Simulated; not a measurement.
# Os4B8, r2SCAN: a self-consistent calculation at fixed positions

Program: an electronic-structure code (development build), plane waves with its own PAW datasets. The cell is strained, with displaced atoms. It was generated, and needn't be a real material.

## Input

Lengths are in Å, energies in eV and positions fractional. Keys for the starting density, mixing and convergence are left out.

```yaml
crystal:
  lattice:
    - [4.669281, -0.025053, -0.040831]
    - [-0.030722, 5.627684, 0.046957]
    - [-0.035705, 0.033485, 4.089343]
  atoms:
    - { symbol: Os, position: [0.262024, 0.120509, 0.16628] }
    - { symbol: Os, position: [0.24733, 0.629697, 0.162105] }
    - { symbol: Os, position: [0.746799, 0.372695, 0.848887] }
    - { symbol: Os, position: [0.746718, 0.870308, 0.82829] }
    - { symbol: B, position: [0.049724, 0.122159, 0.630301] }
    - { symbol: B, position: [0.051464, 0.635183, 0.628081] }
    - { symbol: B, position: [0.436462, 0.123461, 0.627137] }
    - { symbol: B, position: [0.452879, 0.631024, 0.642939] }
    - { symbol: B, position: [0.557558, 0.385483, 0.362298] }
    - { symbol: B, position: [0.560102, 0.881943, 0.356599] }
    - { symbol: B, position: [0.942948, 0.372353, 0.369839] }
    - { symbol: B, position: [0.943358, 0.882769, 0.361068] }
kpoints:
  mp_grid: { grid: [4, 3, 5], shift: [0.5, 0.5, 0.0] }
magnetization:
  spin_polarized: false
scf:
  occupations: { method: gaussian, width: 0.2323 }
  lower_state_search: "off"
hamiltonian:
  pseudopotentials: { kind: paw }
  xc: r2scan
basis:
  ecutwfc: 500
```

## Result

- Free energy: -46845.1093 eV per cell, -3903.7591 eV per atom (its zero depends on the PAW datasets)
- Energy extrapolated to zero smearing: -46845.0761 eV per cell
- Valence electrons: 88
- k-points at the start of the run: 30
- Spin: not polarised

Electrons near each atom are the smooth valence density's integral over a sphere (radii in Å: Os 1.40, B 1.15). The spheres may overlap, only waves up to 11 Å⁻¹ are summed, and the values aren't ionic charges.

| Atom | Electrons |
|---|---|
| Os 1 | 15.60 |
| Os 2 | 15.51 |
| Os 3 | 15.47 |
| Os 4 | 15.64 |
| B 5 | 3.51 |
| B 6 | 3.45 |
| B 7 | 3.53 |
| B 8 | 3.51 |
| B 9 | 3.48 |
| B 10 | 3.60 |
| B 11 | 3.43 |
| B 12 | 3.56 |

Long-wave Fourier components of the smooth valence density, as the integral over the cell of the density times exp(-iG·r), in electrons:

| h k l | d, Å | Re | Im |
|---|---|---|---|
| 0 1 0 | 5.627 | 0.70 | 0.83 |
| 1 0 0 | 4.668 | -1.19 | 0.28 |
| 0 0 1 | 4.088 | 13.7 | -0.43 |
| 1 -1 0 | 3.612 | -0.80 | -1.24 |
| 1 1 0 | 3.574 | -0.23 | -0.08 |
| 0 1 1 | 3.334 | -1.39 | -0.43 |
| 0 1 -1 | 3.282 | -0.46 | -0.15 |
| 1 0 -1 | 3.103 | 28.5 | 0.05 |
| 1 0 1 | 3.050 | -29.3 | 0.39 |
| 0 2 0 | 2.813 | -0.59 | 0.02 |
| 1 -1 -1 | 2.740 | -0.14 | -2.11 |
| 1 1 -1 | 2.695 | 0.73 | -0.15 |
| 1 1 1 | 2.687 | 0.62 | -0.54 |
| 1 -1 1 | 2.675 | -2.26 | 0.36 |

This state isn't known to be the ground state.
